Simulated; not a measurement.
# CoS3Ba, PBEsol with spin-orbit coupling: a self-consistent calculation at fixed positions

Program: an electronic-structure code (development build), plane waves with its own PAW datasets. The cell is a known structure type with other elements put in, at an estimated volume. It was generated, and needn't be a real material.

## Input

Lengths are in Å, energies in eV and positions fractional. Keys for the starting density, mixing and convergence are left out.

```yaml
crystal:
  lattice:
    - [4.613534, 0.0, 0.0]
    - [0.0, 4.613534, 0.0]
    - [0.0, 0.0, 4.613534]
  atoms:
    - { symbol: Co, position: [0.5, 0.5, 0.5], spin: 3, spin_axis: [-0.52218, -0.10769, 0.84601] }
    - { symbol: S, position: [0.5, 0.5, 0.0] }
    - { symbol: S, position: [0.0, 0.5, 0.5] }
    - { symbol: S, position: [0.5, 0.0, 0.5] }
    - { symbol: Ba, position: [0.0, 0.0, 0.0] }
kpoints:
  mp_grid: { grid: [4, 4, 4], shift: [0.0, 0.0, 0.0] }
magnetization:
  noncollinear: true
  spin_orbit: true
scf:
  occupations: { method: fermi_dirac, width: 0.0102 }
hamiltonian:
  pseudopotentials: { kind: paw_fr }
  xc: pbesol
basis:
  ecutwfc: 420
```

## Result

- Free energy: -13619.5741 eV per cell, -2723.9148 eV per atom (its zero depends on the PAW datasets)
- Energy extrapolated to zero smearing: -13619.5728 eV per cell
- Valence electrons: 45
- k-points at the start of the run: 36
- Spin: spinor wavefunctions
- Total spin moment of the cell: about (-1.0, -0.2, 1.6) μB

Electrons near each atom are the smooth valence density's integral over a sphere (radii in Å: Co 1.39, S 1.32, Ba 1.40). The spheres may overlap, only waves up to 11 Å⁻¹ are summed, and the values aren't ionic charges. The spin moments are the program's own, under a smooth weight round each atom that overlaps its neighbours', so an atom can show some of a neighbour's spin and they needn't add up to the total.

| Atom | Electrons | Spin moment (x, y, z), μB |
|---|---|---|
| Co 1 | 16.92 | -0.64, -0.13, 1.03 |
| S 2 | 5.30 | -0.08, -0.02, 0.13 |
| S 3 | 5.30 | -0.08, -0.02, 0.13 |
| S 4 | 5.30 | -0.08, -0.02, 0.13 |
| Ba 5 | 7.31 | -0.01, 0.00, 0.01 |

Long-wave Fourier components of the smooth valence density, as its integral over the cell times exp(-iG·r), in electrons:

| h k l | d, Å | Re | Im |
|---|---|---|---|
| 0 0 1 | 4.614 | -12.9 | 0.00 |
| 0 1 0 | 4.614 | -12.9 | 0.00 |
| 1 0 0 | 4.614 | -12.9 | 0.00 |
| 0 1 1 | 3.262 | 13.9 | 0.00 |
| 0 1 -1 | 3.262 | 13.9 | 0.00 |
| 1 0 1 | 3.262 | 13.9 | 0.00 |
| 1 0 -1 | 3.262 | 13.9 | 0.00 |
| 1 1 0 | 3.262 | 13.9 | 0.00 |
| 1 -1 0 | 3.262 | 13.9 | 0.00 |
| 1 1 1 | 2.664 | -2.92 | 0.00 |
| 1 1 -1 | 2.664 | -2.92 | 0.00 |
| 1 -1 1 | 2.664 | -2.92 | 0.00 |
| 1 -1 -1 | 2.664 | -2.92 | 0.00 |
| 0 0 2 | 2.307 | 16.5 | 0.00 |

This state isn't known to be the ground state.
